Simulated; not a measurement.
# O10RbNb3Sr2, r2SCAN: a self-consistent calculation at fixed positions

Program: an electronic-structure code (development build), plane waves with its own PAW datasets. The cell is a slab in vacuum. It was generated, and needn't be a real material.

## Input

Lengths are in Å, energies in eV and positions fractional. Keys for the starting density, mixing and convergence are left out.

```yaml
crystal:
  lattice:
    - [3.801038, 0.0, 0.0]
    - [-0.395264, -15.412215, 0.0]
    - [0.0, 0.0, 18.98800314]
  atoms:
    - { symbol: O, position: [0.01461, 0.265141, 0.44784839] }
    - { symbol: O, position: [0.535081, 0.252084, 0.55234893] }
    - { symbol: O, position: [0.997312, 0.731503, 0.45270204] }
    - { symbol: O, position: [0.537848, 0.737335, 0.54191892] }
    - { symbol: O, position: [0.026046, 0.401153, 0.55091462] }
    - { symbol: O, position: [0.011256, 0.59527, 0.54781225] }
    - { symbol: Rb, position: [0.524539, 0.499811, 0.44861864] }
    - { symbol: O, position: [0.014437, 0.997945, 0.44765107] }
    - { symbol: O, position: [0.524534, 0.996252, 0.54301486] }
    - { symbol: Nb, position: [0.016444, 0.997413, 0.54991219] }
    - { symbol: Nb, position: [0.011766, 0.284742, 0.55132827] }
    - { symbol: Nb, position: [0.057799, 0.710681, 0.55053188] }
    - { symbol: Sr, position: [0.488173, 0.144157, 0.4493453] }
    - { symbol: Sr, position: [0.502269, 0.85236, 0.44833811] }
    - { symbol: O, position: [0.032699, 0.121558, 0.54883607] }
    - { symbol: O, position: [0.016089, 0.867934, 0.55105092] }
kpoints:
  mp_grid: { grid: [5, 2, 1], shift: [0.0, 0.0, 0.0] }
magnetization:
  spin_polarized: false
scf:
  occupations: { method: fermi_dirac, width: 0.0152 }
  lower_state_search: "off"
hamiltonian:
  pseudopotentials: { kind: paw }
  xc: r2scan
efield:
  axis: 3
  dipole_correction: true
basis:
  ecutwfc: 500
```

## Result

- Free energy: -29778.0871 eV per cell, -1861.1304 eV per atom (its zero depends on the PAW datasets)
- Energy extrapolated to zero smearing: -29778.0871 eV per cell
- Valence electrons: 128
- k-points at the start of the run: 6
- Spin: not polarised

Electrons near each atom are the smooth valence density's integral over a sphere (radii in Å: O 0.95, Rb 1.40, Nb 1.40, Sr 1.40). The spheres may overlap, only waves up to 11 Å⁻¹ are summed, and the values aren't ionic charges.

| Atom | Electrons |
|---|---|
| O 1 | 5.63 |
| O 2 | 5.82 |
| O 3 | 5.69 |
| O 4 | 5.84 |
| O 5 | 5.68 |
| O 6 | 5.71 |
| Rb 7 | 7.43 |
| O 8 | 5.66 |
| O 9 | 5.88 |
| Nb 10 | 12.20 |
| Nb 11 | 12.03 |
| Nb 12 | 12.24 |
| Sr 13 | 8.00 |
| Sr 14 | 8.00 |
| O 15 | 5.73 |
| O 16 | 5.68 |

Long-wave Fourier components of the smooth valence density, as its integral over the cell times exp(-iG·r), in electrons:

| h k l | d, Å | Re | Im |
|---|---|---|---|
| 0 0 1 | 18.988 | -120 | 9.97 |
| 0 1 0 | 15.412 | 18.4 | 0.62 |
| 0 1 1 | 11.966 | -17.1 | -0.25 |
| 0 1 -1 | 11.966 | -17.6 | -1.29 |
| 0 0 2 | 9.494 | 98.5 | -18.6 |
| 0 1 2 | 8.083 | 14.0 | 0.19 |
| 0 1 -2 | 8.083 | 14.7 | 2.15 |
| 0 2 0 | 7.706 | -13.2 | -0.81 |
| 0 2 1 | 7.141 | 12.4 | -1.76 |
| 0 2 -1 | 7.141 | 12.5 | 3.50 |
| 0 0 3 | 6.329 | -67.4 | 24.7 |
| 0 2 2 | 5.983 | -10.3 | 3.67 |
| 0 2 -2 | 5.983 | -10.3 | -5.73 |
| 0 1 3 | 5.855 | -9.66 | -0.35 |

This state isn't known to be the ground state.
